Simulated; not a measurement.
# Si2ScRh2, r2SCAN with spin-orbit coupling: a self-consistent calculation at fixed positions

Program: an electronic-structure code (development build), plane waves with its own PAW datasets. The cell is a known structure type with other elements put in, then strained and with its atoms displaced. It was generated, and needn't be a real material.

## Input

Lengths are in Å, energies in eV and positions fractional. Keys for the starting density, mixing and convergence are left out.

```yaml
crystal:
  lattice:
    - [-0.063831, 4.078198, -0.011728]
    - [4.04501, -0.063831, -0.024331]
    - [2.01947, 2.021105, -4.832717]
  atoms:
    - { symbol: Si, position: [0.363362, 0.386294, 0.243488] }
    - { symbol: Si, position: [0.684262, 0.601392, 0.787861] }
    - { symbol: Sc, position: [0.929526, 0.015296, 0.025865] }
    - { symbol: Rh, position: [0.710363, 0.271895, 0.488929], spin: 1, spin_axis: [0.35971, 0.36, -0.86082] }
    - { symbol: Rh, position: [0.300373, 0.768826, 0.446527], spin: 1, spin_axis: [0.35971, 0.36, -0.86082] }
kpoints:
  mp_grid: { grid: [5, 5, 4], shift: [0.0, 0.0, 0.0] }
magnetization:
  noncollinear: true
  spin_orbit: true
scf:
  occupations: { method: fermi_dirac }
hamiltonian:
  pseudopotentials: { kind: paw_fr }
  xc: r2scan
basis:
  ecutwfc: 500
```

## Result

- Free energy: -16238.2621 eV per cell, -3247.6524 eV per atom (its zero depends on the PAW datasets)
- Energy extrapolated to zero smearing: -16238.2181 eV per cell
- Valence electrons: 53
- k-points at the start of the run: 100
- Spin: spinor wavefunctions, with every site's spin moment under 0.01 μB

Electrons near each atom are the smooth valence density's integral over a sphere (radii in Å: Si 1.40, Sc 1.40, Rh 1.40). The spheres may overlap, only waves up to 11 Å⁻¹ are summed, and the values aren't ionic charges.

| Atom | Electrons |
|---|---|
| Si 1 | 4.37 |
| Si 2 | 3.69 |
| Sc 3 | 9.49 |
| Rh 4 | 16.57 |
| Rh 5 | 16.69 |

Long-wave Fourier components of the smooth valence density, as its integral over the cell times exp(-iG·r), in electrons:

| h k l | d, Å | Re | Im |
|---|---|---|---|
| 0 0 1 | 4.814 | -18.2 | -7.12 |
| 1 0 1 | 3.762 | 7.65 | 3.55 |
| 1 0 0 | 3.746 | -2.26 | 3.74 |
| 0 1 1 | 3.744 | 8.15 | -1.48 |
| 0 1 0 | 3.712 | 4.33 | -0.79 |
| 1 -1 0 | 2.917 | -12.9 | 0.89 |
| 1 1 1 | 2.827 | -12.6 | -0.13 |
| 1 0 2 | 2.529 | 5.30 | 0.44 |
| 0 1 2 | 2.529 | 0.69 | -3.69 |
| 1 0 -1 | 2.514 | 12.2 | 1.27 |
| 1 -1 -1 | 2.500 | 20.0 | 1.69 |
| 0 1 -1 | 2.499 | 3.64 | 1.15 |
| 1 -1 1 | 2.490 | 22.2 | 6.94 |
| 1 1 2 | 2.451 | 22.5 | 4.24 |

This state isn't known to be the ground state.
